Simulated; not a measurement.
# Bi2O9PbTi2, PBE: a self-consistent calculation at fixed positions

Program: an electronic-structure code (development build), plane waves with its own PAW datasets. The cell is a known structure type with other elements put in, at an estimated volume. It was generated, and needn't be a real material.

## Input

Lengths are in Å, energies in eV and positions fractional. Keys for the starting density, mixing and convergence are left out.

```yaml
crystal:
  lattice:
    - [-2.734918, 2.740396, 0.0]
    - [2.734918, 0.0, 12.713486]
    - [2.734918, 2.740396, 0.0]
  atoms:
    - { symbol: Bi, position: [0.202, 0.404, 0.798] }
    - { symbol: Bi, position: [0.798, 0.596, 0.202] }
    - { symbol: O, position: [0.25, 0.5, 0.25] }
    - { symbol: O, position: [0.5, 0.0, 0.5] }
    - { symbol: Pb, position: [0.0, 0.0, 0.0] }
    - { symbol: O, position: [0.088, 0.176, 0.412] }
    - { symbol: O, position: [0.412, 0.824, 0.088] }
    - { symbol: Ti, position: [0.412, 0.824, 0.588] }
    - { symbol: Ti, position: [0.588, 0.176, 0.412] }
    - { symbol: O, position: [0.324, 0.648, 0.676] }
    - { symbol: O, position: [0.676, 0.352, 0.324] }
    - { symbol: O, position: [0.912, 0.824, 0.588] }
    - { symbol: O, position: [0.588, 0.176, 0.912] }
    - { symbol: O, position: [0.75, 0.5, 0.75] }
kpoints:
  mp_grid: { grid: [5, 2, 5], shift: [0.5, 0.0, 0.5] }
magnetization:
  spin_polarized: false
scf:
  occupations: { method: fermi_dirac }
  lower_state_search: "off"
hamiltonian:
  pseudopotentials: { kind: paw }
  xc: pbe
basis:
  ecutwfc: 420
```

## Result

- Free energy: -46806.7918 eV per cell, -3343.3423 eV per atom (its zero depends on the PAW datasets)
- Energy extrapolated to zero smearing: -46806.6396 eV per cell
- Valence electrons: 122
- k-points at the start of the run: 18
- Spin: not polarised

Electrons near each atom are the smooth valence density's integral over a sphere (radii in Å: Bi 1.40, O 0.95, Pb 1.40, Ti 1.40). The spheres may overlap, only waves up to 11 Å⁻¹ are summed, and the values aren't ionic charges.

| Atom | Electrons |
|---|---|
| Bi 1 | 12.59 |
| Bi 2 | 12.59 |
| O 3 | 5.66 |
| O 4 | 5.54 |
| Pb 5 | 11.72 |
| O 6 | 5.64 |
| O 7 | 5.64 |
| Ti 8 | 11.61 |
| Ti 9 | 11.61 |
| O 10 | 5.44 |
| O 11 | 5.44 |
| O 12 | 5.64 |
| O 13 | 5.64 |
| O 14 | 5.66 |

Long-wave Fourier components of the smooth valence density, as its integral over the cell times exp(-iG·r), in electrons:

| h k l | d, Å | Re | Im |
|---|---|---|---|
| 0 1 0 | 12.713 | -2.21 | 0.00 |
| 0 2 0 | 6.357 | 8.40 | 0.00 |
| 0 3 0 | 4.238 | -18.8 | 0.00 |
| 0 0 1 | 3.828 | -9.01 | 0.00 |
| 0 1 1 | 3.828 | -9.01 | 0.00 |
| 1 0 0 | 3.828 | -9.01 | 0.00 |
| 1 -1 0 | 3.828 | -9.01 | 0.00 |
| 0 1 -1 | 3.522 | 0.43 | 0.00 |
| 0 2 1 | 3.522 | 0.43 | 0.00 |
| 1 1 0 | 3.522 | 0.43 | 0.00 |
| 1 -2 0 | 3.522 | 0.43 | 0.00 |
| 0 4 0 | 3.178 | -7.93 | 0.00 |
| 0 2 -1 | 3.080 | 26.0 | 0.00 |
| 0 3 1 | 3.080 | 26.0 | 0.00 |

This state isn't known to be the ground state.
